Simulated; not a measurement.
# Ho4Se4, PBE +U: a self-consistent calculation at fixed positions

Program: an electronic-structure code (development build), plane waves with its own PAW datasets. The cell is strained, with displaced atoms. It was generated, and needn't be a real material.

## Input

Lengths are in Å, energies in eV and positions fractional. Keys for the starting density, mixing and convergence are left out.

```yaml
crystal:
  lattice:
    - [-2.921415, 5.760002, 2.849596]
    - [2.796589, -2.925426, 5.665216]
    - [2.807839, 2.845906, -0.045385]
  atoms:
    - { symbol: Ho, position: [0.009107, 0.988645, 0.971819], spin: 4.0 }
    - { symbol: Ho, position: [0.979569, 0.490727, 0.518797], spin: -4.0 }
    - { symbol: Ho, position: [0.483838, 0.749022, 0.730388], spin: 4.0 }
    - { symbol: Ho, position: [0.501365, 0.267338, 0.192627], spin: -4.0 }
    - { symbol: Se, position: [0.256608, 0.373863, 0.827757], spin: 0.0 }
    - { symbol: Se, position: [0.232415, 0.849304, 0.389829], spin: 0.0 }
    - { symbol: Se, position: [0.729396, 0.097394, 0.614899], spin: 0.0 }
    - { symbol: Se, position: [0.738722, 0.648798, 0.092778], spin: 0.0 }
kpoints:
  mp_grid: { grid: [3, 3, 5], shift: [0.5, 0.0, 0.5] }
magnetization:
  spin_polarized: true
scf:
  occupations: { method: cold, width: 0.0666 }
hamiltonian:
  pseudopotentials: { kind: paw }
  xc: pbe
  hubbard:
    projectors: all-electron-ortho-atomic
    sites: [{ species: Ho, l: f, u: 4.96, j: 0.46 }]
basis:
  ecutwfc: 420
```

## Result

- Free energy: -67168.0052 eV per cell, -8396.0006 eV per atom (its zero depends on the PAW datasets)
- Energy extrapolated to zero smearing: -67168.0051 eV per cell
- Valence electrons: 148
- k-points at the start of the run: 23
- Spin: collinear
- Total spin moment of the cell: about 0.0 μB

Electrons near each atom are the smooth valence density's integral over a sphere (radii in Å: Ho 1.40, Se 1.40). The spheres may overlap, only waves up to 11 Å⁻¹ are summed, and the values aren't ionic charges. The spin moments are the program's own, from other spheres that don't overlap.

| Atom | Electrons | Spin moment, μB |
|---|---|---|
| Ho 1 | 19.12 | 3.05 |
| Ho 2 | 19.08 | -3.04 |
| Ho 3 | 19.18 | 3.06 |
| Ho 4 | 19.10 | -3.04 |
| Se 5 | 15.27 | 0.01 |
| Se 6 | 15.30 | -0.01 |
| Se 7 | 15.25 | 0.00 |
| Se 8 | 15.30 | 0.00 |

Long-wave Fourier components of the smooth valence density, as its integral over the cell times exp(-iG·r), in electrons:

| h k l | d, Å | Re | Im |
|---|---|---|---|
| 0 1 0 | 6.845 | -0.60 | 5.25 |
| 1 0 0 | 6.654 | -2.03 | -0.47 |
| 1 -1 0 | 5.271 | 2.34 | -0.65 |
| 1 1 0 | 4.391 | 2.64 | 3.46 |
| 0 0 1 | 3.830 | 0.76 | 10.0 |
| 1 0 1 | 3.825 | -1.09 | 4.07 |
| 1 -1 1 | 3.455 | 5.81 | -9.32 |
| 0 2 0 | 3.423 | -3.32 | 7.49 |
| 0 1 1 | 3.381 | 1.04 | -2.61 |
| 2 0 0 | 3.327 | 11.7 | -1.51 |
| 0 1 -1 | 3.305 | 11.3 | -4.16 |
| 1 -2 0 | 3.296 | 12.3 | 3.01 |
| 1 1 1 | 3.235 | 11.9 | -0.10 |
| 2 -1 0 | 3.231 | -1.65 | -5.18 |

This state isn't known to be the ground state. An open f shell has many self-consistent states, and a run often ends in a higher one.
